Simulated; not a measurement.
# Si4Gd4Co2, r2SCAN: a self-consistent calculation at fixed positions

Program: an electronic-structure code (development build), plane waves with its own PAW datasets. The cell is strained, with displaced atoms. It was generated, and needn't be a real material.

## Input

Lengths are in Å, energies in eV and positions fractional. Keys for the starting density, mixing and convergence are left out.

```yaml
crystal:
  lattice:
    - [-0.072034, 4.189381, 0.010987]
    - [5.247549, -2.186083, 0.070173]
    - [-0.536929, 2.078017, -8.683043]
  atoms:
    - { symbol: Si, position: [0.356901, 0.26775, 0.567482] }
    - { symbol: Si, position: [0.585959, 0.719547, 0.466812] }
    - { symbol: Gd, position: [0.159154, 0.287153, 0.891652] }
    - { symbol: Gd, position: [0.806876, 0.67021, 0.085584] }
    - { symbol: Gd, position: [0.891062, 0.610216, 0.6652] }
    - { symbol: Gd, position: [0.04468, 0.341529, 0.333613] }
    - { symbol: Co, position: [0.315414, 0.944396, 0.368252] }
    - { symbol: Co, position: [0.732643, 0.073996, 0.607152] }
    - { symbol: Si, position: [0.467707, 0.862149, 0.85023] }
    - { symbol: Si, position: [0.466045, 0.166188, 0.128916] }
kpoints:
  mp_grid: { grid: [5, 4, 2], shift: [0.5, 0.0, 0.5] }
magnetization:
  spin_polarized: false
scf:
  occupations: { method: gaussian, width: 0.1846 }
  lower_state_search: standard
hamiltonian:
  pseudopotentials: { kind: paw }
  xc: r2scan
basis:
  ecutwfc: 500
```

## Result

- Free energy: -50175.6195 eV per cell, -5017.5620 eV per atom (its zero depends on the PAW datasets)
- Energy extrapolated to zero smearing: -50175.4787 eV per cell
- Valence electrons: 122
- k-points at the start of the run: 20
- Spin: not polarised

Electrons near each atom are the smooth valence density's integral over a sphere (radii in Å: Si 1.40, Gd 1.40, Co 1.39). The spheres may overlap, only waves up to 11 Å⁻¹ are summed, and the values aren't ionic charges.

| Atom | Electrons |
|---|---|
| Si 1 | 3.76 |
| Si 2 | 3.71 |
| Gd 3 | 15.96 |
| Gd 4 | 15.92 |
| Gd 5 | 16.14 |
| Gd 6 | 16.04 |
| Co 7 | 16.71 |
| Co 8 | 17.08 |
| Si 9 | 3.37 |
| Si 10 | 3.48 |

Long-wave Fourier components of the smooth valence density, as its integral over the cell times exp(-iG·r), in electrons:

| h k l | d, Å | Re | Im |
|---|---|---|---|
| 0 0 1 | 8.680 | -15.6 | 1.05 |
| 0 1 0 | 5.196 | 0.77 | -6.33 |
| 0 1 -1 | 4.607 | -19.7 | 5.48 |
| 0 0 2 | 4.340 | 0.62 | 0.58 |
| 0 1 1 | 4.323 | -12.8 | -0.34 |
| 1 -1 1 | 3.853 | 19.6 | 0.06 |
| 1 -1 0 | 3.817 | -5.64 | 0.61 |
| 1 0 0 | 3.773 | 19.3 | 5.43 |
| 1 0 1 | 3.722 | -11.2 | 0.14 |
| 0 1 -2 | 3.456 | -15.3 | -3.70 |
| 1 -1 2 | 3.285 | -8.56 | -1.92 |
| 1 0 -1 | 3.247 | 17.1 | -5.31 |
| 1 -1 -1 | 3.220 | 29.6 | -7.77 |
| 0 1 2 | 3.219 | 24.5 | 7.51 |

This state isn't known to be the ground state.
